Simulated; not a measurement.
# Pu4Si8, r2SCAN +U: a self-consistent calculation at fixed positions

Program: an electronic-structure code (development build), plane waves with its own PAW datasets. The cell is a known structure type with other elements put in, at an estimated volume. It was generated, and needn't be a real material.

## Input

Lengths are in Å, energies in eV and positions fractional. Keys for the starting density, mixing and convergence are left out.

```yaml
crystal:
  lattice:
    - [0.0, 4.14497478, 0.0]
    - [4.14497478, 0.0, 0.0]
    - [4.14497478, 4.14497478, -13.14565555]
  atoms:
    - { symbol: Pu, position: [0.0, 0.0, 0.0] }
    - { symbol: Pu, position: [0.0, 0.0, 0.5] }
    - { symbol: Pu, position: [0.75, 0.25, 0.25] }
    - { symbol: Pu, position: [0.75, 0.25, 0.75] }
    - { symbol: Si, position: [0.414, 0.414, 0.086] }
    - { symbol: Si, position: [0.414, 0.414, 0.586] }
    - { symbol: Si, position: [0.164, 0.664, 0.336] }
    - { symbol: Si, position: [0.164, 0.664, 0.836] }
    - { symbol: Si, position: [0.336, 0.836, 0.164] }
    - { symbol: Si, position: [0.336, 0.836, 0.664] }
    - { symbol: Si, position: [0.586, 0.586, 0.414] }
    - { symbol: Si, position: [0.586, 0.586, 0.914] }
kpoints:
  mp_grid: { grid: [5, 5, 2], shift: [0.0, 0.0, 0.0] }
magnetization:
  spin_polarized: true
scf:
  occupations: { method: fermi_dirac }
hamiltonian:
  pseudopotentials: { kind: paw }
  xc: r2scan
  hubbard:
    projectors: all-electron-ortho-atomic
    sites: [{ species: Pu, l: f, u_eff: 6.99 }]
basis:
  ecutwfc: 500
```

## Result

- Free energy: -65427.9778 eV per cell, -5452.3315 eV per atom (its zero depends on the PAW datasets)
- Energy extrapolated to zero smearing: -65427.9048 eV per cell
- Valence electrons: 96
- k-points at the start of the run: 26 (the crystal's symmetry wasn't imposed)
- Spin: collinear
- Total spin moment of the cell: about 0.0 μB

Electrons near each atom are the smooth valence density's integral over a sphere (radii in Å: Pu 1.40, Si 1.40). The spheres may overlap, only waves up to 11 Å⁻¹ are summed, and the values aren't ionic charges. The spin moments are the program's own, from other spheres that don't overlap.

| Atom | Electrons | Spin moment, μB |
|---|---|---|
| Pu 1 | 13.27 | 4.88 |
| Pu 2 | 13.27 | 4.88 |
| Pu 3 | 13.27 | -4.88 |
| Pu 4 | 13.27 | -4.88 |
| Si 5 | 3.82 | 0.00 |
| Si 6 | 3.82 | 0.00 |
| Si 7 | 3.82 | 0.00 |
| Si 8 | 3.82 | 0.00 |
| Si 9 | 3.82 | 0.00 |
| Si 10 | 3.82 | 0.00 |
| Si 11 | 3.82 | 0.00 |
| Si 12 | 3.82 | 0.00 |

Long-wave Fourier components of the smooth valence density, as the integral over the cell of the density times exp(-iG·r), in electrons:

| h k l | d, Å | Re | Im |
|---|---|---|---|
| 0 1 0 | 3.953 | 13.2 | -13.2 |
| 0 1 2 | 3.953 | 13.2 | 13.2 |
| 1 0 0 | 3.953 | 13.2 | 13.2 |
| 1 0 2 | 3.953 | 13.2 | -13.2 |
| 0 0 4 | 3.286 | 26.8 | 0.00 |
| 0 1 4 | 3.011 | 15.0 | -15.0 |
| 0 1 -2 | 3.011 | 15.0 | 15.0 |
| 1 0 4 | 3.011 | 15.0 | 15.0 |
| 1 0 -2 | 3.011 | 15.1 | -15.1 |
| 1 1 0 | 2.677 | 27.9 | 0.00 |
| 1 1 4 | 2.677 | 27.9 | 0.00 |
| 1 -1 2 | 2.677 | 27.7 | 0.00 |
| 1 -1 -2 | 2.677 | 27.9 | 0.00 |
| 0 1 6 | 2.220 | 9.76 | 9.76 |

A later search on this cell and these settings reached a lower state, so the state above isn't the ground state. An open f shell has many self-consistent states, and a run often ends in a higher one.
